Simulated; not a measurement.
# Cr2Li4, r2SCAN: a self-consistent calculation at fixed positions

Program: an electronic-structure code (development build), plane waves with its own PAW datasets. The cell is a known structure type with other elements put in, at an estimated volume. It was generated, and needn't be a real material.

## Input

Lengths are in Å, energies in eV and positions fractional. Keys for the starting density, mixing and convergence are left out.

```yaml
crystal:
  lattice:
    - [4.86840281, 0.0, 0.0]
    - [0.0, 4.86840281, 0.0]
    - [0.0, 0.0, 3.36147955]
  atoms:
    - { symbol: Cr, position: [0.0, 0.0, 0.0] }
    - { symbol: Cr, position: [0.5, 0.5, 0.5] }
    - { symbol: Li, position: [0.3053, 0.3053, 0.0] }
    - { symbol: Li, position: [0.1947, 0.8053, 0.5] }
    - { symbol: Li, position: [0.6947, 0.6947, 0.0] }
    - { symbol: Li, position: [0.8053, 0.1947, 0.5] }
kpoints:
  mp_grid: { grid: [4, 4, 5], shift: [0.5, 0.5, 0.5] }
magnetization:
  spin_polarized: false
scf:
  occupations: { method: fermi_dirac, width: 0.0282 }
  lower_state_search: "off"
hamiltonian:
  pseudopotentials: { kind: paw }
  xc: r2scan
basis:
  ecutwfc: 500
```

## Result

- Free energy: -7572.1547 eV per cell, -1262.0258 eV per atom (its zero depends on the PAW datasets)
- Energy extrapolated to zero smearing: -7572.1505 eV per cell
- Valence electrons: 40
- k-points at the start of the run: 9
- Spin: not polarised

Electrons near each atom are the smooth valence density's integral over a sphere (radii in Å: Cr 1.40, Li 1.40). The spheres may overlap, only waves up to 11 Å⁻¹ are summed, and the values aren't ionic charges.

| Atom | Electrons |
|---|---|
| Cr 1 | 13.28 |
| Cr 2 | 13.28 |
| Li 3 | 3.66 |
| Li 4 | 3.66 |
| Li 5 | 3.66 |
| Li 6 | 3.66 |

Long-wave Fourier components of the smooth valence density, as its integral over the cell times exp(-iG·r), in electrons:

| h k l | d, Å | Re | Im |
|---|---|---|---|
| 1 1 0 | 3.442 | 21.4 | 0.00 |
| 1 -1 0 | 3.442 | 21.4 | 0.00 |
| 0 1 1 | 2.766 | 15.1 | 0.00 |
| 0 1 -1 | 2.766 | 15.1 | 0.00 |
| 1 0 1 | 2.766 | 15.1 | 0.00 |
| 1 0 -1 | 2.766 | 15.1 | 0.00 |
| 0 2 0 | 2.434 | 11.1 | 0.00 |
| 2 0 0 | 2.434 | 11.1 | 0.00 |
| 1 1 1 | 2.405 | -5.77 | 0.00 |
| 1 1 -1 | 2.405 | -5.77 | 0.00 |
| 1 -1 1 | 2.405 | 5.77 | 0.00 |
| 1 -1 -1 | 2.405 | 5.77 | 0.00 |
| 1 2 0 | 2.177 | 3.64 | 0.00 |
| 1 -2 0 | 2.177 | -3.64 | 0.00 |

This state isn't known to be the ground state.
